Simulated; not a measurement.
# F11Y2TiNa, a composed functional: a self-consistent calculation at fixed positions

Program: an electronic-structure code (development build), plane waves with its own PAW datasets. The cell is a slab in vacuum. It was generated, and needn't be a real material.

## Input

Lengths are in Å, energies in eV and positions fractional. Keys for the starting density, mixing and convergence are left out.

```yaml
crystal:
  lattice:
    - [7.857766, 0.0, 0.0]
    - [1.955241, -5.356277, 0.0]
    - [0.0, 0.0, 21.63578384]
  atoms:
    - { symbol: F, position: [0.047697, 0.374009, 0.53583481] }
    - { symbol: F, position: [0.133549, 0.787998, 0.40243206] }
    - { symbol: "Y", position: [0.023087, 0.629916, 0.60550374] }
    - { symbol: "Y", position: [0.433313, 0.664056, 0.60235324] }
    - { symbol: Ti, position: [0.594163, 0.115973, 0.48014345] }
    - { symbol: F, position: [0.701956, 0.647196, 0.60713233] }
    - { symbol: F, position: [0.832139, 0.945525, 0.53861445] }
    - { symbol: F, position: [0.458774, 0.941439, 0.53204677] }
    - { symbol: F, position: [0.342064, 0.200384, 0.42513491] }
    - { symbol: F, position: [0.718052, 0.254531, 0.42315468] }
    - { symbol: F, position: [0.179345, 0.795958, 0.55144779] }
    - { symbol: F, position: [0.053514, 0.310716, 0.39286767] }
    - { symbol: Na, position: [0.131931, 0.072289, 0.48440284] }
    - { symbol: F, position: [0.485266, 0.365906, 0.53845196] }
    - { symbol: F, position: [0.681005, 0.706593, 0.41587937] }
kpoints:
  mp_grid: { grid: [3, 4, 1], shift: [0.0, 0.0, 0.0] }
magnetization:
  spin_polarized: true
scf:
  occupations: { method: fermi_dirac }
hamiltonian:
  pseudopotentials: { kind: paw }
  xc: { exchange: b88, correlation: pbe }
efield:
  axis: 3
  dipole_correction: true
basis:
  ecutwfc: 420
```

## Result

- Free energy: -20631.3980 eV per cell, -1375.4265 eV per atom (its zero depends on the PAW datasets)
- Energy extrapolated to zero smearing: -20631.3005 eV per cell
- Valence electrons: 120
- k-points at the start of the run: 7
- Spin: collinear
- Total spin moment of the cell: about 2.0 μB

Electrons near each atom are the smooth valence density's integral over a sphere (radii in Å: F 0.96, Y 1.40, Ti 1.40, Na 1.40). The spheres may overlap, only waves up to 11 Å⁻¹ are summed, and the values aren't ionic charges. The spin moments are the program's own, from other spheres that don't overlap.

| Atom | Electrons | Spin moment, μB |
|---|---|---|
| F 1 | 6.71 | 0.00 |
| F 2 | 6.39 | 0.67 |
| Y 3 | 8.86 | 0.03 |
| Y 4 | 8.95 | 0.02 |
| Ti 5 | 10.98 | -0.08 |
| F 6 | 6.72 | 0.00 |
| F 7 | 6.67 | 0.00 |
| F 8 | 6.73 | 0.00 |
| F 9 | 6.55 | 0.08 |
| F 10 | 6.57 | 0.01 |
| F 11 | 6.76 | 0.00 |
| F 12 | 6.35 | 0.76 |
| Na 13 | 8.60 | 0.00 |
| F 14 | 6.77 | 0.00 |
| F 15 | 6.47 | 0.26 |

Long-wave Fourier components of the smooth valence density, as its integral over the cell times exp(-iG·r), in electrons:

| h k l | d, Å | Re | Im |
|---|---|---|---|
| 0 0 1 | 21.636 | -106 | 4.93 |
| 0 0 2 | 10.818 | 71.6 | -7.13 |
| 1 0 0 | 7.381 | -1.92 | -3.85 |
| 0 0 3 | 7.212 | -29.6 | 6.58 |
| 1 0 1 | 6.986 | 3.11 | 0.59 |
| 1 0 -1 | 6.986 | 2.85 | 6.11 |
| 1 0 2 | 6.097 | -6.19 | 1.22 |
| 1 0 -2 | 6.097 | -4.66 | -5.98 |
| 0 0 4 | 5.409 | -4.88 | -5.65 |
| 0 1 0 | 5.356 | 4.83 | 3.60 |
| 1 1 0 | 5.280 | -5.04 | 1.02 |
| 0 1 1 | 5.199 | -23.3 | -8.30 |
| 0 1 -1 | 5.199 | 7.74 | 7.64 |
| 1 0 3 | 5.159 | 10.0 | 0.20 |

This state isn't known to be the ground state.
